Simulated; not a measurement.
# P4, r2SCAN: a self-consistent calculation at fixed positions

Program: an electronic-structure code (development build), plane waves with its own PAW datasets. The cell is a known structure type with other elements put in, at an estimated volume. It was generated, and needn't be a real material.

## Input

Lengths are in Å, energies in eV and positions fractional. Keys for the starting density, mixing and convergence are left out.

```yaml
crystal:
  lattice:
    - [-3.46863, 0.0, 0.0]
    - [0.0, -4.247884, 0.0]
    - [1.734315, 0.0, 5.226703]
  atoms:
    - { symbol: P, position: [0.11, 0.94, 0.22] }
    - { symbol: P, position: [0.61, 0.56, 0.22] }
    - { symbol: P, position: [0.89, 0.06, 0.78] }
    - { symbol: P, position: [0.39, 0.44, 0.78] }
kpoints:
  mp_grid: { grid: [6, 4, 4], shift: [0.0, 0.0, 0.5] }
magnetization:
  spin_polarized: false
scf:
  occupations: { method: fermi_dirac }
  lower_state_search: "off"
hamiltonian:
  pseudopotentials: { kind: paw }
  xc: r2scan
basis:
  ecutwfc: 500
```

## Result

- Free energy: -3036.0962 eV per cell, -759.0241 eV per atom (its zero depends on the PAW datasets)
- Energy extrapolated to zero smearing: -3036.0913 eV per cell
- Valence electrons: 20
- k-points at the start of the run: 36
- Spin: not polarised

Electrons near each atom are the smooth valence density's integral over a sphere (radii in Å: P 1.39). The spheres may overlap, only waves up to 11 Å⁻¹ are summed, and the values aren't ionic charges.

| Atom | Electrons |
|---|---|
| P 1 | 4.44 |
| P 2 | 4.44 |
| P 3 | 4.44 |
| P 4 | 4.44 |

Long-wave Fourier components of the smooth valence density, as its integral over the cell times exp(-iG·r), in electrons:

| h k l | d, Å | Re | Im |
|---|---|---|---|
| 0 0 1 | 5.227 | 2.56 | 0.00 |
| 0 1 1 | 3.296 | 2.95 | 0.00 |
| 0 1 -1 | 3.296 | -2.95 | 0.00 |
| 0 0 2 | 2.613 | -4.35 | 0.00 |
| 1 1 0 | 2.602 | 3.44 | 0.00 |
| 1 1 -1 | 2.602 | 3.44 | 0.00 |
| 1 -1 0 | 2.602 | 3.44 | 0.00 |
| 1 -1 -1 | 2.602 | 3.44 | 0.00 |
| 0 1 2 | 2.226 | 0.54 | 0.00 |
| 0 1 -2 | 2.226 | -0.54 | 0.00 |
| 1 1 1 | 2.128 | -0.90 | 0.00 |
| 1 1 -2 | 2.128 | -0.90 | 0.00 |
| 1 -1 1 | 2.128 | -0.90 | 0.00 |
| 1 -1 -2 | 2.128 | -0.90 | 0.00 |

This state isn't known to be the ground state.
